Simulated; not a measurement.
# Rh6Sc2, r2SCAN: a self-consistent calculation at fixed positions

Program: an electronic-structure code (development build), plane waves with its own PAW datasets. The cell is a slab in vacuum. It was generated, and needn't be a real material.

## Input

Lengths are in Å, energies in eV and positions fractional. Keys for the starting density, mixing and convergence are left out.

```yaml
crystal:
  lattice:
    - [3.939275, 0.0, 0.0]
    - [0.124713, 3.841523, 0.0]
    - [0.0, 0.0, 15.673991]
  atoms:
    - { symbol: Rh, position: [0.47771, 0.030807, 0.068344], spin: 1.0 }
    - { symbol: Rh, position: [0.508749, 0.04505, 0.309474], spin: 1.0 }
    - { symbol: Rh, position: [0.530208, 0.529034, 0.188803], spin: 1.0 }
    - { symbol: Rh, position: [0.509206, 0.588805, 0.426392], spin: 1.0 }
    - { symbol: Rh, position: [0.994544, 0.513754, 0.062609], spin: 1.0 }
    - { symbol: Rh, position: [0.005749, 0.53071, 0.306022], spin: 1.0 }
    - { symbol: Sc, position: [0.00618, 0.022472, 0.180671] }
    - { symbol: Sc, position: [0.009173, 0.051088, 0.434039] }
kpoints:
  mp_grid: { grid: [5, 5, 1], shift: [0.0, 0.0, 0.0] }
magnetization:
  spin_polarized: true
scf:
  occupations: { method: methfessel_paxton, width: 0.0176 }
hamiltonian:
  pseudopotentials: { kind: paw }
  xc: r2scan
basis:
  ecutwfc: 500
```

## Result

- Free energy: -42773.2981 eV per cell, -5346.6623 eV per atom (its zero depends on the PAW datasets)
- Energy extrapolated to zero smearing: -42773.2982 eV per cell
- Valence electrons: 124
- k-points at the start of the run: 13
- Spin: collinear
- Total spin moment of the cell: about 0.9 μB

Electrons near each atom are the smooth valence density's integral over a sphere (radii in Å: Rh 1.40, Sc 1.40). The spheres may overlap, only waves up to 11 Å⁻¹ are summed, and the values aren't ionic charges. The spin moments are the program's own, from other spheres that don't overlap.

| Atom | Electrons | Spin moment, μB |
|---|---|---|
| Rh 1 | 16.24 | 0.24 |
| Rh 2 | 16.46 | 0.09 |
| Rh 3 | 16.45 | 0.15 |
| Rh 4 | 16.35 | 0.04 |
| Rh 5 | 16.19 | 0.23 |
| Rh 6 | 16.44 | -0.02 |
| Sc 7 | 9.97 | -0.02 |
| Sc 8 | 9.62 | 0.02 |

Long-wave Fourier components of the smooth valence density, as the integral over the cell of the density times exp(-iG·r), in electrons:

| h k l | d, Å | Re | Im |
|---|---|---|---|
| 0 0 1 | 15.674 | 4.80 | -81.5 |
| 0 0 2 | 7.837 | -3.80 | -0.81 |
| 0 0 3 | 5.225 | 7.89 | -28.3 |
| 1 0 0 | 3.937 | -10.1 | 1.33 |
| 0 0 4 | 3.918 | -4.36 | -10.5 |
| 0 1 0 | 3.841 | -9.10 | 3.20 |
| 1 0 1 | 3.819 | 5.41 | 6.70 |
| 1 0 -1 | 3.819 | 1.92 | -8.26 |
| 0 1 1 | 3.731 | 2.76 | 2.34 |
| 0 1 -1 | 3.731 | -0.36 | -10.8 |
| 1 0 2 | 3.518 | 1.64 | -3.77 |
| 1 0 -2 | 3.518 | 1.73 | -0.76 |
| 0 1 2 | 3.449 | -0.87 | 0.81 |
| 0 1 -2 | 3.449 | 4.92 | 1.99 |

This state isn't known to be the ground state.
